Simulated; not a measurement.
# Ti4S4, r2SCAN: a self-consistent calculation at fixed positions

Program: an electronic-structure code (development build), plane waves with its own PAW datasets. The cell is a known structure type with other elements put in, at an estimated volume. It was generated, and needn't be a real material.

## Input

Lengths are in Å, energies in eV and positions fractional. Keys for the starting density, mixing and convergence are left out.

```yaml
crystal:
  lattice:
    - [1.899806, 3.290558, 0.0]
    - [-1.899806, 3.290558, 0.0]
    - [0.0, 0.0, 12.391386]
  atoms:
    - { symbol: Ti, position: [0.33333, 0.33334, 0.0], spin: 1.0 }
    - { symbol: Ti, position: [0.33333, 0.33334, 0.5], spin: -1.0 }
    - { symbol: Ti, position: [0.66666, 0.66667, 0.25], spin: 1.0 }
    - { symbol: Ti, position: [0.66666, 0.66667, 0.75], spin: -1.0 }
    - { symbol: S, position: [0.33333, 0.33334, 0.188395] }
    - { symbol: S, position: [0.33333, 0.33334, 0.688395] }
    - { symbol: S, position: [0.66666, 0.66667, 0.438395] }
    - { symbol: S, position: [0.66666, 0.66667, 0.938395] }
kpoints:
  mp_grid: { grid: [6, 6, 2], shift: [0.0, 0.0, 0.5] }
magnetization:
  spin_polarized: true
scf:
  occupations: { method: fermi_dirac }
hamiltonian:
  pseudopotentials: { kind: paw }
  xc: r2scan
basis:
  ecutwfc: 500
```

## Result

- Free energy: -13649.3876 eV per cell, -1706.1734 eV per atom (its zero depends on the PAW datasets)
- Energy extrapolated to zero smearing: -13649.2399 eV per cell
- Valence electrons: 72
- k-points at the start of the run: 10
- Spin: collinear
- Total spin moment of the cell: about 0.0 μB

Electrons near each atom are the smooth valence density's integral over a sphere (radii in Å: Ti 1.40, S 1.32). The spheres may overlap, only waves up to 11 Å⁻¹ are summed, and the values aren't ionic charges. The spin moments are the program's own, from other spheres that don't overlap.

| Atom | Electrons | Spin moment, μB |
|---|---|---|
| Ti 1 | 11.14 | 0.57 |
| Ti 2 | 11.14 | -0.57 |
| Ti 3 | 11.14 | 0.54 |
| Ti 4 | 11.14 | -0.54 |
| S 5 | 5.73 | 0.00 |
| S 6 | 5.73 | 0.00 |
| S 7 | 5.73 | 0.00 |
| S 8 | 5.73 | 0.00 |

Long-wave Fourier components of the smooth valence density, as the integral over the cell of the density times exp(-iG·r), in electrons:

| h k l | d, Å | Re | Im |
|---|---|---|---|
| 0 1 0 | 3.291 | -21.7 | 0.00 |
| 1 0 0 | 3.291 | -21.7 | 0.00 |
| 1 1 0 | 3.291 | -21.7 | 0.00 |
| 0 0 4 | 3.098 | 30.1 | 11.3 |
| 0 1 2 | 2.906 | -6.14 | -18.4 |
| 0 1 -2 | 2.906 | 6.15 | -18.4 |
| 1 0 2 | 2.906 | -6.14 | -18.4 |
| 1 0 -2 | 2.906 | 6.15 | -18.4 |
| 1 1 2 | 2.906 | 6.15 | 18.4 |
| 1 1 -2 | 2.906 | -6.14 | 18.4 |
| 0 1 4 | 2.256 | -11.3 | -2.64 |
| 0 1 -4 | 2.256 | -11.3 | 2.65 |
| 1 0 4 | 2.256 | -11.3 | -2.64 |
| 1 0 -4 | 2.256 | -11.3 | 2.65 |

This state isn't known to be the ground state.
